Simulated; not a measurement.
# TbAg2Si2, PBE: a self-consistent calculation at fixed positions

Program: an electronic-structure code (development build), plane waves with its own PAW datasets. The cell is a crystal's, with a point defect. It was generated, and needn't be a real material.

## Input

Lengths are in Å, energies in eV and positions fractional. Keys for the starting density, mixing and convergence are left out.

```yaml
crystal:
  lattice:
    - [0.032085, 4.01444, -0.012851]
    - [4.055303, 0.032085, -0.103532]
    - [2.178093, 2.039944, -5.228029]
  atoms:
    - { symbol: Tb, position: [0.022692, 0.02679, 0.96893] }
    - { symbol: Ag, position: [0.39172, 0.392495, 0.224829] }
    - { symbol: Si, position: [0.58795, 0.61889, 0.794017] }
    - { symbol: Ag, position: [0.763166, 0.266234, 0.472875] }
    - { symbol: Si, position: [0.254357, 0.765914, 0.484828] }
kpoints:
  mp_grid: { grid: [5, 5, 4], shift: [0.0, 0.5, 0.5] }
magnetization:
  spin_polarized: false
scf:
  occupations: { method: fermi_dirac }
  lower_state_search: "off"
hamiltonian:
  pseudopotentials: { kind: paw }
  xc: pbe
basis:
  ecutwfc: 420
```

## Result

- Free energy: -26391.1908 eV per cell, -5278.2382 eV per atom (its zero depends on the PAW datasets)
- Energy extrapolated to zero smearing: -26390.7695 eV per cell
- Valence electrons: 65
- k-points at the start of the run: 50
- Spin: not polarised

Electrons near each atom are the smooth valence density's integral over a sphere (radii in Å: Tb 1.40, Ag 1.40, Si 1.40). The spheres may overlap, only waves up to 11 Å⁻¹ are summed, and the values aren't ionic charges.

| Atom | Electrons |
|---|---|
| Tb 1 | 16.94 |
| Ag 2 | 18.83 |
| Si 3 | 3.72 |
| Ag 4 | 18.55 |
| Si 5 | 3.51 |

Long-wave Fourier components of the smooth valence density, as its integral over the cell times exp(-iG·r), in electrons:

| h k l | d, Å | Re | Im |
|---|---|---|---|
| 0 0 1 | 5.165 | -0.02 | -13.6 |
| 0 1 1 | 3.839 | 0.26 | 22.0 |
| 1 0 1 | 3.749 | 2.58 | -3.51 |
| 1 0 0 | 3.734 | 1.76 | 2.57 |
| 0 1 0 | 3.707 | -0.57 | -22.6 |
| 1 1 1 | 2.874 | 11.1 | -1.79 |
| 1 -1 0 | 2.829 | 11.0 | 0.23 |
| 0 1 2 | 2.693 | 19.6 | 0.81 |
| 1 0 2 | 2.621 | 13.7 | 21.7 |
| 1 0 -1 | 2.606 | 12.7 | -22.7 |
| 0 0 2 | 2.582 | 9.45 | 4.66 |
| 0 1 -1 | 2.559 | 18.0 | -2.59 |
| 1 1 2 | 2.556 | 22.9 | -7.80 |
| 1 -1 -1 | 2.515 | 23.0 | 6.89 |

This state isn't known to be the ground state.
